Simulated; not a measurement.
# Os8Zr3La, r2SCAN: a self-consistent calculation at fixed positions

Program: an electronic-structure code (development build), plane waves with its own PAW datasets. The cell is a crystal's, with a point defect. It was generated, and needn't be a real material.

## Input

Lengths are in Å, energies in eV and positions fractional. Keys for the starting density, mixing and convergence are left out.

```yaml
crystal:
  lattice:
    - [-3.530166, 7.050529, 3.522419]
    - [3.527887, -0.003221, 3.526583]
    - [3.525855, 3.523703, -0.001189]
  atoms:
    - { symbol: Os, position: [0.300135, 0.906737, 0.670037] }
    - { symbol: Os, position: [0.817924, 0.439948, 0.641545] }
    - { symbol: Os, position: [0.067339, 0.69859, 0.608363] }
    - { symbol: Os, position: [0.56554, 0.173793, 0.64708] }
    - { symbol: Os, position: [0.308115, 0.93474, 0.109598] }
    - { symbol: Os, position: [0.817872, 0.42679, 0.141762] }
    - { symbol: Os, position: [0.317218, 0.401958, 0.632499] }
    - { symbol: Os, position: [0.811207, 0.927449, 0.620796] }
    - { symbol: Zr, position: [0.997325, 0.979496, 0.041524] }
    - { symbol: Zr, position: [0.496882, 0.490898, 0.003816] }
    - { symbol: La, position: [0.110667, 0.364523, 0.291125] }
    - { symbol: Zr, position: [0.611001, 0.90657, 0.238002] }
kpoints:
  mp_grid: { grid: [3, 4, 5], shift: [0.0, 0.5, 0.5] }
magnetization:
  spin_polarized: false
scf:
  occupations: { method: methfessel_paxton, width: 0.1394 }
  lower_state_search: "off"
hamiltonian:
  pseudopotentials: { kind: paw }
  xc: r2scan
basis:
  ecutwfc: 500
```

## Result

- Free energy: -110025.5637 eV per cell, -9168.7970 eV per atom (its zero depends on the PAW datasets)
- Energy extrapolated to zero smearing: -110025.5617 eV per cell
- Valence electrons: 175
- k-points at the start of the run: 30
- Spin: not polarised

Electrons near each atom are the smooth valence density's integral over a sphere (radii in Å: Os 1.40, Zr 1.40, La 1.40). The spheres may overlap, only waves up to 11 Å⁻¹ are summed, and the values aren't ionic charges.

| Atom | Electrons |
|---|---|
| Os 1 | 15.85 |
| Os 2 | 15.80 |
| Os 3 | 15.84 |
| Os 4 | 15.73 |
| Os 5 | 15.96 |
| Os 6 | 15.67 |
| Os 7 | 15.77 |
| Os 8 | 15.78 |
| Zr 9 | 10.48 |
| Zr 10 | 10.34 |
| La 11 | 8.99 |
| Zr 12 | 10.34 |

Long-wave Fourier components of the smooth valence density, as its integral over the cell times exp(-iG·r), in electrons:

| h k l | d, Å | Re | Im |
|---|---|---|---|
| 1 0 0 | 8.143 | 0.84 | -0.09 |
| 0 1 0 | 4.254 | 4.28 | 0.95 |
| 0 1 1 | 4.253 | 3.02 | -0.41 |
| 1 0 1 | 4.252 | -1.59 | -4.97 |
| 1 -1 0 | 4.075 | -19.5 | -20.5 |
| 0 0 1 | 4.072 | -14.3 | 19.8 |
| 2 0 0 | 4.071 | -15.4 | 18.3 |
| 1 1 1 | 4.070 | -12.6 | -22.5 |
| 1 -1 -1 | 3.527 | -4.19 | -1.90 |
| 1 1 0 | 3.526 | 2.47 | 1.68 |
| 2 0 1 | 3.525 | -0.40 | -3.01 |
| 2 -1 0 | 3.238 | -3.27 | -5.21 |
| 1 0 -1 | 3.236 | -7.74 | 1.17 |
| 2 1 1 | 3.234 | -0.99 | -3.64 |

This state isn't known to be the ground state.
